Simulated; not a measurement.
# Fe4Ge2O8, r2SCAN: a self-consistent calculation at fixed positions

Program: an electronic-structure code (development build), plane waves with its own PAW datasets. The cell is a known structure type with other elements put in, then strained and with its atoms displaced. It was generated, and needn't be a real material.

## Input

Lengths are in Å, energies in eV and positions fractional. Keys for the starting density, mixing and convergence are left out.

```yaml
crystal:
  lattice:
    - [0.288349, 4.111067, 4.290659]
    - [4.338892, 0.011619, 4.567389]
    - [4.203066, 4.251971, 0.147445]
  atoms:
    - { symbol: Fe, position: [0.634171, 0.62746, 0.619605] }
    - { symbol: Fe, position: [0.125116, 0.631106, 0.62221] }
    - { symbol: Fe, position: [0.633586, 0.620228, 0.123531] }
    - { symbol: Fe, position: [0.628617, 0.119194, 0.631635] }
    - { symbol: Ge, position: [0.002351, 0.995851, 0.003771] }
    - { symbol: Ge, position: [0.242772, 0.251569, 0.261426] }
    - { symbol: O, position: [0.366622, 0.357455, 0.368987] }
    - { symbol: O, position: [0.346946, 0.878135, 0.88022] }
    - { symbol: O, position: [0.371949, 0.364946, 0.89396] }
    - { symbol: O, position: [0.879731, 0.346045, 0.889758] }
    - { symbol: O, position: [0.895623, 0.365172, 0.375136] }
    - { symbol: O, position: [0.889448, 0.880149, 0.877515] }
    - { symbol: O, position: [0.35364, 0.911939, 0.369132] }
    - { symbol: O, position: [0.887917, 0.887338, 0.345373] }
kpoints:
  mp_grid: { grid: [4, 4, 4], shift: [0.0, 0.5, 0.5] }
magnetization:
  spin_polarized: false
scf:
  occupations: { method: fermi_dirac }
  lower_state_search: "off"
hamiltonian:
  pseudopotentials: { kind: paw }
  xc: r2scan
basis:
  ecutwfc: 500
```

## Result

- Free energy: -31089.0773 eV per cell, -2220.6484 eV per atom (its zero depends on the PAW datasets)
- Energy extrapolated to zero smearing: -31089.0631 eV per cell
- Valence electrons: 140
- k-points at the start of the run: 32
- Spin: not polarised

Electrons near each atom are the smooth valence density's integral over a sphere (radii in Å: Fe 1.40, Ge 1.40, O 0.95). The spheres may overlap, only waves up to 11 Å⁻¹ are summed, and the values aren't ionic charges.

| Atom | Electrons |
|---|---|
| Fe 1 | 15.38 |
| Fe 2 | 15.36 |
| Fe 3 | 15.33 |
| Fe 4 | 15.38 |
| Ge 5 | 15.89 |
| Ge 6 | 15.82 |
| O 7 | 5.79 |
| O 8 | 5.93 |
| O 9 | 5.76 |
| O 10 | 5.75 |
| O 11 | 5.92 |
| O 12 | 5.74 |
| O 13 | 5.79 |
| O 14 | 5.87 |

Long-wave Fourier components of the smooth valence density, as the integral over the cell of the density times exp(-iG·r), in electrons:

| h k l | d, Å | Re | Im |
|---|---|---|---|
| 1 1 1 | 5.037 | -5.01 | -4.99 |
| 0 1 0 | 5.009 | -4.43 | 5.76 |
| 0 0 1 | 4.809 | -6.63 | 5.61 |
| 1 0 0 | 4.596 | -3.21 | 6.15 |
| 1 1 0 | 4.337 | -0.01 | -0.28 |
| 1 0 1 | 4.172 | -0.88 | -0.13 |
| 0 1 1 | 4.109 | -1.28 | 0.96 |
| 1 2 1 | 3.145 | 19.9 | -0.37 |
| 0 1 -1 | 3.058 | 19.6 | -0.33 |
| 1 1 2 | 2.986 | 19.1 | -2.89 |
| 2 1 1 | 2.958 | 19.3 | -0.62 |
| 1 -1 0 | 2.872 | 19.0 | -2.44 |
| 1 0 -1 | 2.843 | 18.5 | 1.90 |
| 1 2 0 | 2.685 | 24.3 | 25.6 |

This state isn't known to be the ground state. Spin polarisation was switched off, and a magnetic state may lie much lower.
